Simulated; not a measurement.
# HgCu2I4, r2SCAN: a self-consistent calculation at fixed positions

Program: an electronic-structure code (development build), plane waves with its own PAW datasets. The cell matches entry 1010460 of the Crystallography Open Database, at 0.992 times its volume per atom.

## Input

Lengths are in Å, energies in eV and positions fractional. Keys for the starting density, mixing and convergence are left out.

```yaml
crystal:
  lattice:
    - [6.06329, 0.0, 0.0]
    - [0.0, 6.06329, 0.0]
    - [0.0, 0.0, 6.118139]
  atoms:
    - { symbol: Hg, position: [0.0, 0.0, 0.0] }
    - { symbol: Cu, position: [0.0, 0.5, 0.5] }
    - { symbol: Cu, position: [0.5, 0.0, 0.5] }
    - { symbol: I, position: [0.255, 0.255, 0.275] }
    - { symbol: I, position: [0.255, 0.745, 0.725] }
    - { symbol: I, position: [0.745, 0.745, 0.275] }
    - { symbol: I, position: [0.745, 0.255, 0.725] }
kpoints:
  mp_grid: { grid: [3, 3, 3], shift: [0.5, 0.5, 0.5] }
magnetization:
  spin_polarized: false
scf:
  occupations: { method: gaussian, width: 0.0356 }
  lower_state_search: "off"
hamiltonian:
  pseudopotentials: { kind: paw }
  xc: r2scan
basis:
  ecutwfc: 500
```

## Result

- Free energy: -57204.0616 eV per cell, -8172.0088 eV per atom (its zero depends on the PAW datasets)
- Energy extrapolated to zero smearing: -57204.0616 eV per cell
- Valence electrons: 126
- k-points at the start of the run: 6
- Spin: not polarised

Electrons near each atom are the smooth valence density's integral over a sphere (radii in Å: Hg 1.40, Cu 1.40, I 1.40). The spheres may overlap, only waves up to 11 Å⁻¹ are summed, and the values aren't ionic charges.

| Atom | Electrons |
|---|---|
| Hg 1 | 18.61 |
| Cu 2 | 18.57 |
| Cu 3 | 18.57 |
| I 4 | 15.21 |
| I 5 | 15.21 |
| I 6 | 15.21 |
| I 7 | 15.21 |

Long-wave Fourier components of the smooth valence density, as the integral over the cell of the density times exp(-iG·r), in electrons:

| h k l | d, Å | Re | Im |
|---|---|---|---|
| 0 0 1 | 6.118 | -26.9 | 0.00 |
| 0 1 0 | 6.063 | 15.7 | 0.00 |
| 1 0 0 | 6.063 | 15.7 | 0.00 |
| 0 1 1 | 4.307 | 15.7 | 0.00 |
| 0 1 -1 | 4.307 | 15.7 | 0.00 |
| 1 0 1 | 4.307 | 15.7 | 0.00 |
| 1 0 -1 | 4.307 | 15.7 | 0.00 |
| 1 1 0 | 4.287 | -17.3 | 0.00 |
| 1 -1 0 | 4.287 | -17.3 | 0.00 |
| 1 1 1 | 3.511 | 45.1 | 45.0 |
| 1 1 -1 | 3.511 | 45.1 | -45.0 |
| 1 -1 1 | 3.511 | 45.1 | -45.0 |
| 1 -1 -1 | 3.511 | 45.1 | 45.0 |
| 0 0 2 | 3.059 | 3.10 | 0.00 |

This state isn't known to be the ground state.
